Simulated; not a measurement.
# Na2Pt2S2, PBE: a self-consistent calculation at fixed positions

Program: an electronic-structure code (development build), plane waves with its own PAW datasets. The cell is a known structure type with other elements put in, at an estimated volume. It was generated, and needn't be a real material.

## Input

Lengths are in Å, energies in eV and positions fractional. Keys for the starting density, mixing and convergence are left out.

```yaml
crystal:
  lattice:
    - [2.86688, 3.569957, 0.0]
    - [2.86688, -3.569957, 0.0]
    - [0.0, 0.0, -5.930221]
  atoms:
    - { symbol: Na, position: [0.373, 0.627, 0.75] }
    - { symbol: Na, position: [0.627, 0.373, 0.25] }
    - { symbol: Pt, position: [0.0, 0.0, 0.0] }
    - { symbol: Pt, position: [0.0, 0.0, 0.5] }
    - { symbol: S, position: [0.792, 0.208, 0.75] }
    - { symbol: S, position: [0.208, 0.792, 0.25] }
kpoints:
  mp_grid: { grid: [4, 4, 3], shift: [0.0, 0.0, 0.5] }
magnetization:
  spin_polarized: false
scf:
  occupations: { method: gaussian, width: 0.0937 }
  lower_state_search: "off"
hamiltonian:
  pseudopotentials: { kind: paw }
  xc: pbe
basis:
  ecutwfc: 420
```

## Result

- Free energy: -29825.0865 eV per cell, -4970.8477 eV per atom (its zero depends on the PAW datasets)
- Energy extrapolated to zero smearing: -29825.0810 eV per cell
- Valence electrons: 66
- k-points at the start of the run: 14
- Spin: not polarised

Electrons near each atom are the smooth valence density's integral over a sphere (radii in Å: Na 1.40, Pt 1.40, S 1.32). The spheres may overlap, only waves up to 11 Å⁻¹ are summed, and the values aren't ionic charges.

| Atom | Electrons |
|---|---|
| Na 1 | 8.27 |
| Na 2 | 8.27 |
| Pt 3 | 17.42 |
| Pt 4 | 17.42 |
| S 5 | 5.98 |
| S 6 | 5.98 |

Long-wave Fourier components of the smooth valence density, as its integral over the cell times exp(-iG·r), in electrons:

| h k l | d, Å | Re | Im |
|---|---|---|---|
| 0 1 0 | 4.471 | 20.0 | 0.00 |
| 1 0 0 | 4.471 | 20.0 | 0.00 |
| 1 -1 0 | 3.570 | 18.7 | 0.00 |
| 0 1 1 | 3.570 | -3.71 | 0.00 |
| 0 1 -1 | 3.570 | 3.71 | 0.00 |
| 1 0 1 | 3.570 | 3.71 | 0.00 |
| 1 0 -1 | 3.570 | -3.71 | 0.00 |
| 1 -1 1 | 3.058 | -15.9 | 0.00 |
| 1 -1 -1 | 3.058 | 15.9 | 0.00 |
| 0 0 2 | 2.965 | 3.13 | 0.00 |
| 1 1 0 | 2.867 | 38.4 | 0.00 |
| 0 1 2 | 2.471 | 25.3 | 0.00 |
| 0 1 -2 | 2.471 | 25.3 | 0.00 |
| 1 0 2 | 2.471 | 25.3 | 0.00 |

This state isn't known to be the ground state.
